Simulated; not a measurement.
# Ba2Ti2O6, r2SCAN: a self-consistent calculation at fixed positions

Program: an electronic-structure code (development build), plane waves with its own PAW datasets. The cell matches entry 5910149 of the Crystallography Open Database, at 0.996 times its volume per atom.

## Input

Lengths are in Å, energies in eV and positions fractional. Keys for the starting density, mixing and convergence are left out.

```yaml
crystal:
  lattice:
    - [3.96491082, 3.96491082, 0.0]
    - [3.96491082, -3.96491082, 0.0]
    - [0.0, 0.0, 3.96491082]
  atoms:
    - { symbol: Ba, position: [0.0, 0.0, 0.0] }
    - { symbol: Ba, position: [0.5, 0.5, 0.0] }
    - { symbol: Ti, position: [0.0, 0.5, 0.5] }
    - { symbol: Ti, position: [0.5, 0.0, 0.5] }
    - { symbol: O, position: [0.0, 0.5, 0.0] }
    - { symbol: O, position: [0.5, 0.0, 0.0] }
    - { symbol: O, position: [0.25, 0.75, 0.5] }
    - { symbol: O, position: [0.75, 0.25, 0.5] }
    - { symbol: O, position: [0.25, 0.25, 0.5] }
    - { symbol: O, position: [0.75, 0.75, 0.5] }
kpoints:
  mp_grid: { grid: [3, 3, 5], shift: [0.0, 0.0, 0.0] }
magnetization:
  spin_polarized: true
scf:
  occupations: { method: fermi_dirac }
hamiltonian:
  pseudopotentials: { kind: paw }
  xc: r2scan
total_charge: 1
basis:
  ecutwfc: 500
```

## Result

- Free energy: -20377.7975 eV per cell, -2037.7797 eV per atom (its zero depends on the PAW datasets)
- Energy extrapolated to zero smearing: -20377.7287 eV per cell
- Valence electrons: 79
- k-points at the start of the run: 9
- Spin: collinear
- Total spin moment of the cell: about 0.9 μB

Electrons near each atom are the smooth valence density's integral over a sphere (radii in Å: Ba 1.40, Ti 1.40, O 0.95). The spheres may overlap, only waves up to 11 Å⁻¹ are summed, and the values aren't ionic charges. The spin moments are the program's own, from other spheres that don't overlap.

| Atom | Electrons | Spin moment, μB |
|---|---|---|
| Ba 1 | 7.41 | 0.00 |
| Ba 2 | 7.41 | 0.00 |
| Ti 3 | 11.69 | -0.04 |
| Ti 4 | 11.69 | -0.04 |
| O 5 | 5.69 | 0.16 |
| O 6 | 5.69 | 0.16 |
| O 7 | 5.69 | 0.15 |
| O 8 | 5.69 | 0.15 |
| O 9 | 5.69 | 0.15 |
| O 10 | 5.69 | 0.15 |

Long-wave Fourier components of the smooth valence density, as its integral over the cell times exp(-iG·r), in electrons:

| h k l | d, Å | Re | Im |
|---|---|---|---|
| 0 0 1 | 3.965 | -16.9 | 0.00 |
| 1 1 0 | 3.965 | -16.9 | 0.00 |
| 1 -1 0 | 3.965 | -16.9 | 0.00 |
| 0 2 0 | 2.804 | 10.9 | 0.00 |
| 1 1 1 | 2.804 | 10.8 | 0.00 |
| 1 1 -1 | 2.804 | 10.8 | 0.00 |
| 1 -1 1 | 2.804 | 10.8 | 0.00 |
| 1 -1 -1 | 2.804 | 10.8 | 0.00 |
| 2 0 0 | 2.804 | 10.9 | 0.00 |
| 0 2 1 | 2.289 | 13.9 | 0.00 |
| 0 2 -1 | 2.289 | 13.9 | 0.00 |
| 2 0 1 | 2.289 | 13.9 | 0.00 |
| 2 0 -1 | 2.289 | 13.9 | 0.00 |
| 0 0 2 | 1.982 | 29.1 | 0.00 |

This state isn't known to be the ground state.
